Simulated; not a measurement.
# Cu2Si2Nd, r2SCAN: a self-consistent calculation at fixed positions

Program: an electronic-structure code (development build), plane waves with its own PAW datasets. The cell is a known structure type with other elements put in, at an estimated volume. It was generated, and needn't be a real material.

## Input

Lengths are in Å, energies in eV and positions fractional. Keys for the starting density, mixing and convergence are left out.

```yaml
crystal:
  lattice:
    - [0.0, 4.115106, 0.0]
    - [4.115106, 0.0, 0.0]
    - [2.057553, 2.057553, -4.889092]
  atoms:
    - { symbol: Cu, position: [0.75, 0.25, 0.5] }
    - { symbol: Cu, position: [0.25, 0.75, 0.5] }
    - { symbol: Si, position: [0.39, 0.39, 0.22] }
    - { symbol: Si, position: [0.61, 0.61, 0.78] }
    - { symbol: Nd, position: [0.0, 0.0, 0.0] }
kpoints:
  mp_grid: { grid: [5, 5, 4], shift: [0.0, 0.0, 0.0] }
magnetization:
  spin_polarized: false
scf:
  occupations: { method: tetrahedron }
hamiltonian:
  pseudopotentials: { kind: paw }
  xc: r2scan
basis:
  ecutwfc: 500
```

## Result

- Free energy: -21885.5710 eV per cell, -4377.1142 eV per atom (its zero depends on the PAW datasets)
- Valence electrons: 60
- k-points at the start of the run: 51 (the crystal's symmetry wasn't imposed)
- Spin: not polarised

Electrons near each atom are the smooth valence density's integral over a sphere (radii in Å: Cu 1.40, Si 1.40, Nd 1.40). The spheres may overlap, only waves up to 11 Å⁻¹ are summed, and the values aren't ionic charges.

| Atom | Electrons |
|---|---|
| Cu 1 | 18.71 |
| Cu 2 | 18.71 |
| Si 3 | 3.73 |
| Si 4 | 3.73 |
| Nd 5 | 11.60 |

Long-wave Fourier components of the smooth valence density, as its integral over the cell times exp(-iG·r), in electrons:

| h k l | d, Å | Re | Im |
|---|---|---|---|
| 0 0 1 | 4.889 | -22.9 | 0.00 |
| 0 1 0 | 3.793 | 5.53 | 0.00 |
| 0 1 1 | 3.793 | 5.53 | 0.00 |
| 1 0 0 | 3.793 | 5.53 | 0.00 |
| 1 0 1 | 3.793 | 5.53 | 0.00 |
| 1 1 1 | 2.910 | -20.6 | 0.00 |
| 1 -1 0 | 2.910 | -20.6 | 0.00 |
| 0 1 2 | 2.555 | 5.70 | 0.00 |
| 0 1 -1 | 2.555 | 5.70 | 0.00 |
| 1 0 2 | 2.555 | 5.70 | 0.00 |
| 1 0 -1 | 2.555 | 5.69 | 0.00 |
| 1 1 0 | 2.501 | 31.7 | 0.00 |
| 1 1 2 | 2.501 | 31.7 | 0.00 |
| 1 -1 1 | 2.501 | 31.7 | 0.00 |

This state isn't known to be the ground state.
